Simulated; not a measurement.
# Cd2CuAu, r2SCAN: a self-consistent calculation at fixed positions

Program: an electronic-structure code (development build), plane waves with its own PAW datasets. The cell is a known structure type with other elements put in, then strained and with its atoms displaced. It was generated, and needn't be a real material.

## Input

Lengths are in Å, energies in eV and positions fractional. Keys for the starting density, mixing and convergence are left out.

```yaml
crystal:
  lattice:
    - [-0.019017, 3.290199, 3.370894]
    - [3.276184, -0.009467, 3.361344]
    - [3.285087, 3.289552, -0.018371]
  atoms:
    - { symbol: Cd, position: [0.211075, 0.26454, 0.260843] }
    - { symbol: Cd, position: [0.775073, 0.725023, 0.767347] }
    - { symbol: Cu, position: [0.007738, 0.002995, 0.976619] }
    - { symbol: Au, position: [0.489123, 0.498676, 0.509809] }
kpoints:
  mp_grid: { grid: [5, 5, 5], shift: [0.5, 0.0, 0.0] }
magnetization:
  spin_polarized: false
scf:
  occupations: { method: fermi_dirac }
  lower_state_search: "off"
hamiltonian:
  pseudopotentials: { kind: paw }
  xc: r2scan
basis:
  ecutwfc: 500
```

## Result

- Free energy: -36331.2242 eV per cell, -9082.8061 eV per atom (its zero depends on the PAW datasets)
- Energy extrapolated to zero smearing: -36331.2054 eV per cell
- Valence electrons: 78
- k-points at the start of the run: 63
- Spin: not polarised

Electrons near each atom are the smooth valence density's integral over a sphere (radii in Å: Cd 1.40, Cu 1.40, Au 1.40). The spheres may overlap, only waves up to 11 Å⁻¹ are summed, and the values aren't ionic charges.

| Atom | Electrons |
|---|---|
| Cd 1 | 18.76 |
| Cd 2 | 18.77 |
| Cu 3 | 18.31 |
| Au 4 | 17.87 |

Long-wave Fourier components of the smooth valence density, as its integral over the cell times exp(-iG·r), in electrons:

| h k l | d, Å | Re | Im |
|---|---|---|---|
| 1 0 0 | 3.844 | 8.16 | -1.47 |
| 0 0 1 | 3.843 | 2.46 | 3.16 |
| 0 1 0 | 3.829 | -1.84 | -0.55 |
| 1 1 1 | 3.815 | -1.04 | 1.10 |
| 1 1 0 | 3.375 | -0.61 | -2.26 |
| 1 0 1 | 3.295 | -0.03 | 2.85 |
| 0 1 1 | 3.290 | -0.63 | 2.86 |
| 1 0 -1 | 2.366 | 43.2 | 1.54 |
| 0 1 -1 | 2.361 | 43.4 | 1.16 |
| 2 1 1 | 2.354 | 42.8 | 1.81 |
| 1 2 1 | 2.346 | 43.7 | 1.43 |
| 1 -1 0 | 2.332 | 42.3 | 0.38 |
| 1 1 2 | 2.324 | 42.7 | 0.27 |
| 1 1 -1 | 2.032 | 5.20 | -3.29 |

This state isn't known to be the ground state.
